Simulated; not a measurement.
# Cu2O4Cs4, r2SCAN: a self-consistent calculation at fixed positions

Program: an electronic-structure code (development build), plane waves with its own PAW datasets. The cell matches entry 1536867 of the Crystallography Open Database, at 0.979 times its volume per atom.

## Input

Lengths are in Å, energies in eV and positions fractional. Keys for the starting density, mixing and convergence are left out.

```yaml
crystal:
  lattice:
    - [0.0, 3.94930888, 0.0]
    - [1.97465444, -1.97465444, 7.22881418]
    - [-3.94930888, 0.0, 14.45762836]
  atoms:
    - { symbol: Cu, position: [0.0, 0.0, 0.0], spin: 1.0 }
    - { symbol: Cu, position: [0.5, 0.0, 0.5], spin: -1.0 }
    - { symbol: O, position: [0.25, 0.5, 0.75] }
    - { symbol: O, position: [0.75, 0.5, 0.25] }
    - { symbol: O, position: [0.0, 0.0, 0.5] }
    - { symbol: O, position: [0.5, 0.0, 0.0] }
    - { symbol: Cs, position: [0.375, 0.75, 0.875] }
    - { symbol: Cs, position: [0.875, 0.75, 0.375] }
    - { symbol: Cs, position: [0.125, 0.25, 0.625] }
    - { symbol: Cs, position: [0.625, 0.25, 0.125] }
kpoints:
  mp_grid: { grid: [5, 5, 3], shift: [0.0, 0.5, 0.5] }
magnetization:
  spin_polarized: true
scf:
  occupations: { method: methfessel_paxton, width: 0.0119 }
hamiltonian:
  pseudopotentials: { kind: paw }
  xc: r2scan
basis:
  ecutwfc: 500
```

## Result

- Free energy: -38260.6747 eV per cell, -3826.0675 eV per atom (its zero depends on the PAW datasets)
- Energy extrapolated to zero smearing: -38260.6747 eV per cell
- Valence electrons: 98
- k-points at the start of the run: 24
- Spin: collinear
- Total spin moment of the cell: about 2.1 μB

Electrons near each atom are the smooth valence density's integral over a sphere (radii in Å: Cu 1.40, O 0.95, Cs 1.40). The spheres may overlap, only waves up to 11 Å⁻¹ are summed, and the values aren't ionic charges. The spin moments are the program's own, from other spheres that don't overlap.

| Atom | Electrons | Spin moment, μB |
|---|---|---|
| Cu 1 | 18.80 | 0.19 |
| Cu 2 | 18.79 | -0.02 |
| O 3 | 5.45 | 0.50 |
| O 4 | 5.45 | 0.50 |
| O 5 | 5.46 | 0.42 |
| O 6 | 5.46 | 0.50 |
| Cs 7 | 7.06 | 0.00 |
| Cs 8 | 7.06 | 0.00 |
| Cs 9 | 7.06 | 0.00 |
| Cs 10 | 7.06 | 0.00 |

Long-wave Fourier components of the smooth valence density, as its integral over the cell times exp(-iG·r), in electrons:

| h k l | d, Å | Re | Im |
|---|---|---|---|
| 0 1 2 | 7.229 | 30.5 | 0.00 |
| 0 0 2 | 3.810 | 31.4 | 0.00 |
| 0 1 0 | 3.810 | 31.4 | 0.00 |
| 1 0 1 | 3.810 | 31.4 | 0.00 |
| 1 -1 -1 | 3.810 | 31.4 | 0.00 |
| 0 2 4 | 3.614 | 67.7 | 0.00 |
| 0 2 2 | 3.055 | 29.0 | 0.00 |
| 1 1 3 | 3.055 | 28.9 | 0.00 |
| 1 -2 -3 | 3.055 | 28.9 | 0.00 |
| 0 1 4 | 3.055 | 29.0 | 0.00 |
| 1 0 -1 | 2.793 | 1.27 | 0.00 |
| 1 -1 1 | 2.793 | 1.27 | 0.00 |
| 1 1 1 | 2.605 | 19.2 | 0.00 |
| 1 -2 -1 | 2.605 | 19.2 | 0.00 |

This state isn't known to be the ground state.
